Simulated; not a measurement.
# Cd2CaSb2, PBE: a self-consistent calculation at fixed positions

Program: an electronic-structure code (development build), plane waves with its own PAW datasets. The cell is a known structure type with other elements put in, then strained and with its atoms displaced. It was generated, and needn't be a real material.

## Input

Lengths are in Å, energies in eV and positions fractional. Keys for the starting density, mixing and convergence are left out.

```yaml
crystal:
  lattice:
    - [4.795844, -0.028572, -0.02274]
    - [-2.422666, 4.074411, -0.000935]
    - [-0.038219, -0.023879, 7.873145]
  atoms:
    - { symbol: Cd, position: [0.341048, 0.66987, 0.630562] }
    - { symbol: Cd, position: [0.620859, 0.329454, 0.371484] }
    - { symbol: Ca, position: [0.987078, 0.001413, 0.017591] }
    - { symbol: Sb, position: [0.349484, 0.664605, 0.283452] }
    - { symbol: Sb, position: [0.680631, 0.33473, 0.75098] }
kpoints:
  mp_grid: { grid: [5, 5, 3], shift: [0.0, 0.5, 0.0] }
magnetization:
  spin_polarized: false
scf:
  occupations: { method: fermi_dirac, width: 0.0118 }
  lower_state_search: "off"
hamiltonian:
  pseudopotentials: { kind: paw }
  xc: pbe
basis:
  ecutwfc: 420
```

## Result

- Free energy: -31296.5545 eV per cell, -6259.3109 eV per atom (its zero depends on the PAW datasets)
- Energy extrapolated to zero smearing: -31296.5545 eV per cell
- Valence electrons: 80
- k-points at the start of the run: 38
- Spin: not polarised

Electrons near each atom are the smooth valence density's integral over a sphere (radii in Å: Cd 1.40, Ca 1.40, Sb 1.40). The spheres may overlap, only waves up to 11 Å⁻¹ are summed, and the values aren't ionic charges.

| Atom | Electrons |
|---|---|
| Cd 1 | 18.75 |
| Cd 2 | 18.78 |
| Ca 3 | 8.29 |
| Sb 4 | 13.27 |
| Sb 5 | 13.17 |

Long-wave Fourier components of the smooth valence density, as its integral over the cell times exp(-iG·r), in electrons:

| h k l | d, Å | Re | Im |
|---|---|---|---|
| 0 0 1 | 7.873 | -19.6 | -0.46 |
| 1 -1 0 | 4.151 | -15.6 | 0.33 |
| 1 0 0 | 4.107 | -24.4 | -0.77 |
| 0 1 0 | 4.060 | -19.6 | -0.11 |
| 0 0 2 | 3.936 | -15.9 | 3.08 |
| 1 -1 -1 | 3.680 | 17.1 | 4.56 |
| 1 -1 1 | 3.664 | 12.3 | -5.41 |
| 1 0 -1 | 3.659 | 21.4 | 1.03 |
| 1 0 1 | 3.625 | 19.9 | 6.56 |
| 0 1 -1 | 3.617 | 18.9 | -0.94 |
| 0 1 1 | 3.599 | 15.5 | -2.68 |
| 1 -1 -2 | 2.864 | -7.29 | -0.12 |
| 1 0 -2 | 2.858 | 31.3 | 5.04 |
| 1 -1 2 | 2.849 | 34.6 | 0.31 |

This state isn't known to be the ground state.
